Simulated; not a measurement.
# Ti2S2, revPBE: a self-consistent calculation at fixed positions

Program: an electronic-structure code (development build), plane waves with its own PAW datasets. The cell is a known structure type with other elements put in, at an estimated volume. It was generated, and needn't be a real material.

## Input

Lengths are in Å, energies in eV and positions fractional. Keys for the starting density, mixing and convergence are left out.

```yaml
crystal:
  lattice:
    - [3.378501, 0.0, 0.0]
    - [-1.68925, 2.925872, 0.0]
    - [0.0, 0.0, 5.845007]
  atoms:
    - { symbol: Ti, position: [0.0, 0.0, 0.0] }
    - { symbol: Ti, position: [0.0, 0.0, 0.5] }
    - { symbol: S, position: [0.33333, 0.66667, 0.25] }
    - { symbol: S, position: [0.66666, 0.33333, 0.75] }
kpoints:
  mp_grid: { grid: [6, 6, 3], shift: [0.0, 0.0, 0.0] }
magnetization:
  spin_polarized: false
scf:
  occupations: { method: gaussian, width: 0.1467 }
  lower_state_search: "off"
hamiltonian:
  pseudopotentials: { kind: paw }
  xc: revpbe
basis:
  ecutwfc: 420
```

## Result

- Free energy: -6819.8622 eV per cell, -1704.9655 eV per atom (its zero depends on the PAW datasets)
- Energy extrapolated to zero smearing: -6819.8458 eV per cell
- Valence electrons: 36
- k-points at the start of the run: 14
- Spin: not polarised

Electrons near each atom are the smooth valence density's integral over a sphere (radii in Å: Ti 1.40, S 1.32). The spheres may overlap, only waves up to 11 Å⁻¹ are summed, and the values aren't ionic charges.

| Atom | Electrons |
|---|---|
| Ti 1 | 11.29 |
| Ti 2 | 11.29 |
| S 3 | 5.73 |
| S 4 | 5.73 |

Long-wave Fourier components of the smooth valence density, as its integral over the cell times exp(-iG·r), in electrons:

| h k l | d, Å | Re | Im |
|---|---|---|---|
| 1 0 0 | 2.926 | 11.9 | 0.00 |
| 1 -1 0 | 2.926 | 11.9 | 0.00 |
| 0 1 0 | 2.926 | 11.9 | 0.00 |
| 0 0 2 | 2.922 | 9.24 | 0.00 |
| 0 1 1 | 2.616 | 3.46 | 0.00 |
| 0 1 -1 | 2.616 | -3.46 | 0.00 |
| 1 0 1 | 2.616 | -3.46 | 0.00 |
| 1 0 -1 | 2.616 | 3.46 | 0.00 |
| 1 -1 1 | 2.616 | 3.46 | 0.00 |
| 1 -1 -1 | 2.616 | -3.46 | 0.00 |
| 1 0 2 | 2.068 | 11.0 | 0.00 |
| 1 0 -2 | 2.068 | 11.0 | 0.00 |
| 1 -1 2 | 2.068 | 11.0 | 0.00 |
| 1 -1 -2 | 2.068 | 11.0 | 0.00 |

This state isn't known to be the ground state.
